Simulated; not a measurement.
# S6Mg2Zn, BLYP: a self-consistent calculation at fixed positions

Program: an electronic-structure code (development build), plane waves with its own PAW datasets. The cell is a known structure type with other elements put in, at an estimated volume. It was generated, and needn't be a real material.

## Input

Lengths are in Å, energies in eV and positions fractional. Keys for the starting density, mixing and convergence are left out.

```yaml
crystal:
  lattice:
    - [0.0, 3.572201, 3.572201]
    - [3.572201, 0.0, 3.572201]
    - [3.572201, 3.572201, 0.0]
  atoms:
    - { symbol: S, position: [0.748, 0.252, 0.252] }
    - { symbol: S, position: [0.252, 0.748, 0.252] }
    - { symbol: S, position: [0.252, 0.748, 0.748] }
    - { symbol: S, position: [0.748, 0.252, 0.748] }
    - { symbol: S, position: [0.252, 0.252, 0.748] }
    - { symbol: S, position: [0.748, 0.748, 0.252] }
    - { symbol: Mg, position: [0.25, 0.25, 0.25] }
    - { symbol: Mg, position: [0.75, 0.75, 0.75] }
    - { symbol: Zn, position: [0.0, 0.0, 0.0] }
kpoints:
  mp_grid: { grid: [5, 5, 5], shift: [0.0, 0.0, 0.0] }
magnetization:
  spin_polarized: false
scf:
  occupations: { method: fermi_dirac }
  lower_state_search: "off"
hamiltonian:
  pseudopotentials: { kind: paw }
  xc: blyp
basis:
  ecutwfc: 420
```

## Result

- Free energy: -12589.8017 eV per cell, -1398.8669 eV per atom (its zero depends on the PAW datasets)
- Energy extrapolated to zero smearing: -12589.7390 eV per cell
- Valence electrons: 68
- k-points at the start of the run: 10
- Spin: not polarised

Electrons near each atom are the smooth valence density's integral over a sphere (radii in Å: S 1.32, Mg 1.40, Zn 1.40). The spheres may overlap, only waves up to 11 Å⁻¹ are summed, and the values aren't ionic charges.

| Atom | Electrons |
|---|---|
| S 1 | 6.39 |
| S 2 | 6.39 |
| S 3 | 6.39 |
| S 4 | 6.39 |
| S 5 | 6.39 |
| S 6 | 6.39 |
| Mg 7 | 9.75 |
| Mg 8 | 9.75 |
| Zn 9 | 16.52 |

Long-wave Fourier components of the smooth valence density, as its integral over the cell times exp(-iG·r), in electrons:

| h k l | d, Å | Re | Im |
|---|---|---|---|
| 0 1 0 | 4.125 | 9.46 | 0.00 |
| 1 0 0 | 4.125 | 9.46 | 0.00 |
| 1 1 1 | 4.125 | 9.46 | 0.00 |
| 0 0 1 | 4.125 | 9.46 | 0.00 |
| 0 1 1 | 3.572 | 0.56 | 0.00 |
| 1 0 1 | 3.572 | 0.56 | 0.00 |
| 1 1 0 | 3.572 | 0.56 | 0.00 |
| 1 1 2 | 2.526 | 16.6 | 0.00 |
| 1 -1 0 | 2.526 | 16.6 | 0.00 |
| 0 1 -1 | 2.526 | 16.6 | 0.00 |
| 1 0 -1 | 2.526 | 16.6 | 0.00 |
| 1 2 1 | 2.526 | 16.6 | 0.00 |
| 2 1 1 | 2.526 | 16.6 | 0.00 |
| 0 1 2 | 2.154 | 6.77 | 0.00 |

This state isn't known to be the ground state.
